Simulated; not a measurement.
# Si2Pt2LaSn2TmFe2, r2SCAN: a self-consistent calculation at fixed positions

Program: an electronic-structure code (development build), plane waves with its own PAW datasets. The cell is a stack of two films. It was generated, and needn't be a real material.

## Input

Lengths are in Å, energies in eV and positions fractional. Keys for the starting density, mixing and convergence are left out.

```yaml
crystal:
  lattice:
    - [6.007793, -0.064826, -0.043013]
    - [1.529396, -3.940551, -0.039307]
    - [-0.056179, 0.056953, 7.972349]
  atoms:
    - { symbol: Si, position: [0.935439, 0.674996, 0.425882] }
    - { symbol: Si, position: [0.21755, 0.028366, 0.05604] }
    - { symbol: Pt, position: [0.986555, 0.62442, 0.121907] }
    - { symbol: Pt, position: [0.1446, 0.080606, 0.351241] }
    - { symbol: La, position: [0.583016, 0.316223, 0.251397] }
    - { symbol: Sn, position: [0.627177, 0.743489, 0.921487] }
    - { symbol: Sn, position: [0.955817, 0.025068, 0.571719] }
    - { symbol: Tm, position: [0.296974, 0.345475, 0.744034] }
    - { symbol: Fe, position: [0.751048, 0.635819, 0.599959] }
    - { symbol: Fe, position: [0.871179, 0.099038, 0.865338] }
kpoints:
  mp_grid: { grid: [3, 5, 3], shift: [0.5, 0.5, 0.5] }
magnetization:
  spin_polarized: false
scf:
  occupations: { method: gaussian, width: 0.0201 }
  lower_state_search: standard
hamiltonian:
  pseudopotentials: { kind: paw }
  xc: r2scan
basis:
  ecutwfc: 500
```

## Result

- Free energy: -66582.2076 eV per cell, -6658.2208 eV per atom (its zero depends on the PAW datasets)
- Energy extrapolated to zero smearing: -66582.2047 eV per cell
- Valence electrons: 138
- k-points at the start of the run: 23
- Spin: not polarised

Electrons near each atom are the smooth valence density's integral over a sphere (radii in Å: Si 1.40, Pt 1.40, La 1.40, Sn 1.40, Tm 1.40, Fe 1.40). The spheres may overlap, only waves up to 11 Å⁻¹ are summed, and the values aren't ionic charges.

| Atom | Electrons |
|---|---|
| Si 1 | 5.70 |
| Si 2 | 3.69 |
| Pt 3 | 17.21 |
| Pt 4 | 17.57 |
| La 5 | 8.19 |
| Sn 6 | 12.65 |
| Sn 7 | 13.66 |
| Tm 8 | 20.84 |
| Fe 9 | 16.38 |
| Fe 10 | 15.82 |

Long-wave Fourier components of the smooth valence density, as its integral over the cell times exp(-iG·r), in electrons:

| h k l | d, Å | Re | Im |
|---|---|---|---|
| 0 0 1 | 7.971 | -1.10 | 16.5 |
| 1 0 0 | 5.577 | 28.5 | 8.71 |
| 1 0 -1 | 4.587 | 1.63 | 14.5 |
| 1 0 1 | 4.553 | -13.5 | -4.80 |
| 0 0 2 | 3.986 | -10.4 | -0.38 |
| 1 1 0 | 3.980 | -10.3 | -0.04 |
| 0 1 0 | 3.924 | 2.21 | -5.17 |
| 1 1 -1 | 3.590 | 4.52 | 16.1 |
| 0 1 -1 | 3.540 | -13.0 | 9.70 |
| 1 1 1 | 3.533 | -13.6 | 6.80 |
| 0 1 1 | 3.501 | 2.02 | 1.91 |
| 1 0 -2 | 3.255 | 1.98 | 30.5 |
| 1 0 2 | 3.231 | 15.6 | 15.9 |
| 1 1 -2 | 2.845 | -9.53 | -34.2 |

This state isn't known to be the ground state.
